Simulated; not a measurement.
# Ni2Fe2S4Se, a composed functional: a self-consistent calculation at fixed positions

Program: an electronic-structure code (development build), plane waves with its own PAW datasets. The cell is a crystal's, with a point defect. It was generated, and needn't be a real material.

## Input

Lengths are in Å, energies in eV and positions fractional. Keys for the starting density, mixing and convergence are left out.

```yaml
crystal:
  lattice:
    - [-0.02237, 5.505185, 0.022447]
    - [5.576882, -0.02237, -0.048129]
    - [2.824558, 2.719346, -5.583076]
  atoms:
    - { symbol: Ni, position: [0.990489, 0.005448, 0.988148] }
    - { symbol: Ni, position: [0.737734, 0.262292, 0.493894] }
    - { symbol: Fe, position: [0.498937, 0.505763, 0.00657] }
    - { symbol: Fe, position: [0.244398, 0.755946, 0.50628] }
    - { symbol: S, position: [0.37948, 0.392265, 0.739925] }
    - { symbol: S, position: [0.60566, 0.123618, 0.246634] }
    - { symbol: S, position: [0.870941, 0.862072, 0.753667] }
    - { symbol: S, position: [0.154104, 0.632615, 0.2486] }
    - { symbol: Se, position: [0.788609, 0.675753, 0.513872] }
kpoints:
  mp_grid: { grid: [4, 4, 3], shift: [0.0, 0.0, 0.0] }
magnetization:
  spin_polarized: false
scf:
  occupations: { method: tetrahedron }
  lower_state_search: "off"
hamiltonian:
  pseudopotentials: { kind: paw }
  xc:
    exchange: { pbe: { weight: 1.0, kappa: 1.259, mu: 0.1978 } }
    correlation: pbesol
basis:
  ecutwfc: 420
```

## Result

- Free energy: -29713.5201 eV per cell, -3301.5022 eV per atom (its zero depends on the PAW datasets)
- Valence electrons: 108
- k-points at the start of the run: 26
- Spin: not polarised

Electrons near each atom are the smooth valence density's integral over a sphere (radii in Å: Ni 1.38, Fe 1.40, S 1.32, Se 1.40). The spheres may overlap, only waves up to 11 Å⁻¹ are summed, and the values aren't ionic charges.

| Atom | Electrons |
|---|---|
| Ni 1 | 17.30 |
| Ni 2 | 17.45 |
| Fe 3 | 15.57 |
| Fe 4 | 15.73 |
| S 5 | 5.46 |
| S 6 | 5.34 |
| S 7 | 5.42 |
| S 8 | 5.49 |
| Se 9 | 15.37 |

Long-wave Fourier components of the smooth valence density, as its integral over the cell times exp(-iG·r), in electrons:

| h k l | d, Å | Re | Im |
|---|---|---|---|
| 0 0 1 | 5.569 | -14.0 | 1.75 |
| 0 1 1 | 5.021 | 6.60 | -9.26 |
| 0 1 0 | 4.952 | -5.05 | 10.7 |
| 1 0 0 | 4.951 | 3.43 | 15.3 |
| 1 0 1 | 4.920 | -1.33 | -10.9 |
| 1 -1 0 | 3.933 | 9.53 | -9.23 |
| 1 1 1 | 3.902 | 12.1 | 1.95 |
| 1 -1 -1 | 3.240 | 42.3 | -0.81 |
| 1 1 2 | 3.205 | 40.1 | -10.7 |
| 1 -1 1 | 3.186 | 43.0 | 24.7 |
| 1 1 0 | 3.186 | 40.9 | 8.75 |
| 0 1 2 | 3.115 | 0.16 | 11.1 |
| 1 0 -1 | 3.090 | 0.97 | -14.1 |
| 1 0 2 | 3.067 | 4.12 | 16.5 |

This state isn't known to be the ground state.
